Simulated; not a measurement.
# NGeCa3, a composed functional: a self-consistent calculation at fixed positions

Program: an electronic-structure code (development build), plane waves with its own PAW datasets. The cell is a known structure type with other elements put in, at an estimated volume. It was generated, and needn't be a real material.

## Input

Lengths are in Å, energies in eV and positions fractional. Keys for the starting density, mixing and convergence are left out.

```yaml
crystal:
  lattice:
    - [4.863414, 0.0, 0.0]
    - [0.0, 4.863414, 0.0]
    - [0.0, 0.0, 4.863414]
  atoms:
    - { symbol: "N", position: [0.0, 0.0, 0.0] }
    - { symbol: Ge, position: [0.5, 0.5, 0.5] }
    - { symbol: Ca, position: [0.0, 0.5, 0.5] }
    - { symbol: Ca, position: [0.5, 0.0, 0.5] }
    - { symbol: Ca, position: [0.5, 0.5, 0.0] }
kpoints:
  mp_grid: { grid: [4, 4, 4], shift: [0.5, 0.5, 0.5] }
magnetization:
  spin_polarized: false
scf:
  occupations: { method: methfessel_paxton, width: 0.0324 }
  lower_state_search: "off"
hamiltonian:
  pseudopotentials: { kind: paw }
  xc: { exchange: r2scan, correlation: pbe }
basis:
  ecutwfc: 500
```

## Result

- Free energy: -10146.7220 eV per cell, -2029.3444 eV per atom (its zero depends on the PAW datasets)
- Energy extrapolated to zero smearing: -10146.7210 eV per cell
- Valence electrons: 49
- k-points at the start of the run: 4
- Spin: not polarised

Electrons near each atom are the smooth valence density's integral over a sphere (radii in Å: N 1.02, Ge 1.40, Ca 1.40). The spheres may overlap, only waves up to 11 Å⁻¹ are summed, and the values aren't ionic charges.

| Atom | Electrons |
|---|---|
| N 1 | 4.30 |
| Ge 2 | 13.87 |
| Ca 3 | 8.75 |
| Ca 4 | 8.75 |
| Ca 5 | 8.75 |

Long-wave Fourier components of the smooth valence density, as its integral over the cell times exp(-iG·r), in electrons:

| h k l | d, Å | Re | Im |
|---|---|---|---|
| 0 0 1 | 4.863 | -15.3 | 0.00 |
| 0 1 0 | 4.863 | -15.3 | 0.00 |
| 1 0 0 | 4.863 | -15.3 | 0.00 |
| 0 1 1 | 3.439 | 8.41 | 0.00 |
| 0 1 -1 | 3.439 | 8.41 | 0.00 |
| 1 0 1 | 3.439 | 8.41 | 0.00 |
| 1 0 -1 | 3.439 | 8.41 | 0.00 |
| 1 1 0 | 3.439 | 8.41 | 0.00 |
| 1 -1 0 | 3.439 | 8.41 | 0.00 |
| 1 1 1 | 2.808 | 9.73 | 0.00 |
| 1 1 -1 | 2.808 | 9.73 | 0.00 |
| 1 -1 1 | 2.808 | 9.73 | 0.00 |
| 1 -1 -1 | 2.808 | 9.73 | 0.00 |
| 0 0 2 | 2.432 | 24.8 | 0.00 |

This state isn't known to be the ground state.
